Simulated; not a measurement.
# VRh3, r2SCAN +U: a self-consistent calculation at fixed positions

Program: an electronic-structure code (development build), plane waves with its own PAW datasets. The cell is strained, with displaced atoms. It was generated, and needn't be a real material.

## Input

Lengths are in Å, energies in eV and positions fractional. Keys for the starting density, mixing and convergence are left out.

```yaml
crystal:
  lattice:
    - [3.764025, 0.003672, 0.002622]
    - [0.003672, 3.771591, -0.001491]
    - [0.002622, -0.001491, 3.766491]
  atoms:
    - { symbol: V, position: [0.98682, 0.002015, 0.005967] }
    - { symbol: Rh, position: [0.994765, 0.517587, 0.503435] }
    - { symbol: Rh, position: [0.503384, 0.987149, 0.493982] }
    - { symbol: Rh, position: [0.496201, 0.515599, 0.006688] }
kpoints:
  mp_grid: { grid: [5, 5, 5], shift: [0.5, 0.5, 0.5] }
magnetization:
  spin_polarized: false
scf:
  occupations: { method: fermi_dirac }
  lower_state_search: "off"
hamiltonian:
  pseudopotentials: { kind: paw }
  xc: r2scan
  hubbard:
    projectors: all-electron-ortho-atomic
    sites:
      - { species: Rh, l: d, u_eff: 0.55 }
      - { species: V, l: d, u_eff: 4.64 }
basis:
  ecutwfc: 500
```

## Result

- Free energy: -22158.0585 eV per cell, -5539.5146 eV per atom (its zero depends on the PAW datasets)
- Energy extrapolated to zero smearing: -22158.0216 eV per cell
- Valence electrons: 64
- k-points at the start of the run: 63
- Spin: not polarised

Electrons near each atom are the smooth valence density's integral over a sphere (radii in Å: V 1.40, Rh 1.40). The spheres may overlap, only waves up to 11 Å⁻¹ are summed, and the values aren't ionic charges.

| Atom | Electrons |
|---|---|
| V 1 | 12.34 |
| Rh 2 | 16.61 |
| Rh 3 | 16.62 |
| Rh 4 | 16.61 |

Eigenvalues of the Hubbard occupation matrices (for one spin):

- V 1 3d: 0.20 0.21 0.44 0.47 0.51
- Rh 2 4d: 0.77 0.77 0.83 0.86 0.90
- Rh 3 4d: 0.77 0.77 0.83 0.86 0.89
- Rh 4 4d: 0.77 0.77 0.83 0.86 0.90

Long-wave Fourier components of the smooth valence density, as the integral over the cell of the density times exp(-iG·r), in electrons:

| h k l | d, Å | Re | Im |
|---|---|---|---|
| 0 1 0 | 3.772 | -2.92 | 3.52 |
| 0 0 1 | 3.767 | -3.02 | -1.09 |
| 1 0 0 | 3.764 | -3.05 | 1.18 |
| 1 1 0 | 2.667 | -2.10 | 0.01 |
| 0 1 -1 | 2.666 | -2.12 | -0.53 |
| 1 0 1 | 2.664 | -2.11 | 0.57 |
| 0 1 1 | 2.664 | -2.03 | -1.43 |
| 1 -1 0 | 2.662 | -2.05 | 1.49 |
| 1 0 -1 | 2.661 | -2.14 | -0.81 |
| 1 1 1 | 2.177 | 28.6 | -0.68 |
| 1 1 -1 | 2.176 | 28.6 | 0.17 |
| 1 -1 1 | 2.175 | 28.6 | 1.39 |
| 1 -1 -1 | 2.172 | 28.3 | 2.22 |
| 0 2 0 | 1.886 | 22.9 | -1.66 |

This state isn't known to be the ground state.
